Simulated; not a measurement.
# Bi2O4Cl2Sr2, revPBE: a self-consistent calculation at fixed positions

Program: an electronic-structure code (development build), plane waves with its own PAW datasets. The cell is a known structure type with other elements put in, then strained and with its atoms displaced. It was generated, and needn't be a real material.

## Input

Lengths are in Å, energies in eV and positions fractional. Keys for the starting density, mixing and convergence are left out.

```yaml
crystal:
  lattice:
    - [5.782738, 0.041697, 0.04212]
    - [2.845011, -6.315191, 0.010661]
    - [-0.041232, -0.009156, -5.580446]
  atoms:
    - { symbol: Bi, position: [0.076344, 0.842637, 0.745526] }
    - { symbol: Bi, position: [0.917715, 0.162115, 0.258709] }
    - { symbol: O, position: [0.258754, 0.993501, 0.997582] }
    - { symbol: O, position: [0.751436, 0.000145, 0.502941] }
    - { symbol: O, position: [0.742245, 0.001594, 0.006628] }
    - { symbol: O, position: [0.252461, 0.003009, 0.496843] }
    - { symbol: Cl, position: [0.740345, 0.502055, 0.75819] }
    - { symbol: Cl, position: [0.252642, 0.486628, 0.25073] }
    - { symbol: Sr, position: [0.395955, 0.212115, 0.749647] }
    - { symbol: Sr, position: [0.600758, 0.798858, 0.250067] }
kpoints:
  mp_grid: { grid: [4, 3, 3], shift: [0.5, 0.0, 0.5] }
magnetization:
  spin_polarized: false
scf:
  occupations: { method: fermi_dirac }
  lower_state_search: "off"
hamiltonian:
  pseudopotentials: { kind: paw }
  xc: revpbe
basis:
  ecutwfc: 420
```

## Result

- Free energy: -36362.0819 eV per cell, -3636.2082 eV per atom (its zero depends on the PAW datasets)
- Energy extrapolated to zero smearing: -36362.0819 eV per cell
- Valence electrons: 88
- k-points at the start of the run: 18
- Spin: not polarised

Electrons near each atom are the smooth valence density's integral over a sphere (radii in Å: Bi 1.40, O 0.95, Cl 1.28, Sr 1.40). The spheres may overlap, only waves up to 11 Å⁻¹ are summed, and the values aren't ionic charges.

| Atom | Electrons |
|---|---|
| Bi 1 | 12.73 |
| Bi 2 | 12.72 |
| O 3 | 5.66 |
| O 4 | 5.70 |
| O 5 | 5.67 |
| O 6 | 5.68 |
| Cl 7 | 6.21 |
| Cl 8 | 6.21 |
| Sr 9 | 8.13 |
| Sr 10 | 8.19 |

Long-wave Fourier components of the smooth valence density, as its integral over the cell times exp(-iG·r), in electrons:

| h k l | d, Å | Re | Im |
|---|---|---|---|
| 0 1 0 | 6.335 | 28.6 | -0.71 |
| 0 0 1 | 5.580 | -0.69 | -0.16 |
| 1 0 0 | 5.289 | 7.55 | 0.24 |
| 1 1 0 | 5.231 | 8.07 | 0.34 |
| 0 1 1 | 4.194 | -6.24 | 0.20 |
| 0 1 -1 | 4.181 | 4.90 | 0.84 |
| 1 0 -1 | 3.867 | -8.39 | 0.08 |
| 1 1 -1 | 3.840 | 6.39 | -0.87 |
| 1 0 1 | 3.811 | 5.93 | 0.20 |
| 1 1 1 | 3.794 | -7.97 | 0.55 |
| 1 -1 0 | 3.434 | 4.96 | 0.21 |
| 1 2 0 | 3.387 | 5.11 | -0.20 |
| 0 2 0 | 3.168 | 10.7 | 1.46 |
| 1 -1 -1 | 2.940 | -31.7 | -1.18 |

This state isn't known to be the ground state.
